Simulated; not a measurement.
# Se2Ce2F2, PBE: a self-consistent calculation at fixed positions

Program: an electronic-structure code (development build), plane waves with its own PAW datasets. The cell is a known structure type with other elements put in, then strained and with its atoms displaced. It was generated, and needn't be a real material.

## Input

Lengths are in Å, energies in eV and positions fractional. Keys for the starting density, mixing and convergence are left out.

```yaml
crystal:
  lattice:
    - [4.082233, 0.007213, 0.007056]
    - [0.007213, 4.087362, -0.012245]
    - [0.012276, -0.021306, 7.130255]
  atoms:
    - { symbol: Se, position: [0.269145, 0.258586, 0.63163] }
    - { symbol: Se, position: [0.712352, 0.681991, 0.323651] }
    - { symbol: Ce, position: [0.231931, 0.234191, 0.24592] }
    - { symbol: Ce, position: [0.71654, 0.739431, 0.752226] }
    - { symbol: F, position: [0.744281, 0.213208, 0.978746] }
    - { symbol: F, position: [0.272877, 0.780313, 0.997719] }
kpoints:
  mp_grid: { grid: [5, 5, 3], shift: [0.0, 0.0, 0.0] }
magnetization:
  spin_polarized: false
scf:
  occupations: { method: fermi_dirac }
  lower_state_search: "off"
hamiltonian:
  pseudopotentials: { kind: paw }
  xc: pbe
basis:
  ecutwfc: 420
```

## Result

- Free energy: -25716.4785 eV per cell, -4286.0797 eV per atom (its zero depends on the PAW datasets)
- Energy extrapolated to zero smearing: -25716.2054 eV per cell
- Valence electrons: 70
- k-points at the start of the run: 38
- Spin: not polarised

Electrons near each atom are the smooth valence density's integral over a sphere (radii in Å: Se 1.40, Ce 1.40, F 0.96). The spheres may overlap, only waves up to 11 Å⁻¹ are summed, and the values aren't ionic charges.

| Atom | Electrons |
|---|---|
| Se 1 | 15.22 |
| Se 2 | 15.21 |
| Ce 3 | 9.33 |
| Ce 4 | 9.24 |
| F 5 | 6.68 |
| F 6 | 6.68 |

Long-wave Fourier components of the smooth valence density, as its integral over the cell times exp(-iG·r), in electrons:

| h k l | d, Å | Re | Im |
|---|---|---|---|
| 0 0 1 | 7.130 | -2.94 | -1.38 |
| 0 1 0 | 4.087 | -3.23 | -1.10 |
| 1 0 0 | 4.082 | -6.35 | -0.32 |
| 0 0 2 | 3.565 | -8.42 | -0.77 |
| 0 1 -1 | 3.555 | -2.57 | 0.05 |
| 1 0 1 | 3.548 | 8.33 | 2.36 |
| 1 0 -1 | 3.537 | -5.96 | 3.28 |
| 0 1 1 | 3.537 | 13.0 | 6.55 |
| 1 1 0 | 2.893 | -17.0 | -7.17 |
| 1 -1 0 | 2.883 | 19.0 | -1.27 |
| 0 1 -2 | 2.695 | 21.1 | -2.00 |
| 1 0 2 | 2.690 | -18.3 | -5.96 |
| 1 1 -1 | 2.683 | 26.7 | 0.62 |
| 1 0 -2 | 2.681 | 20.3 | -4.38 |

This state isn't known to be the ground state.
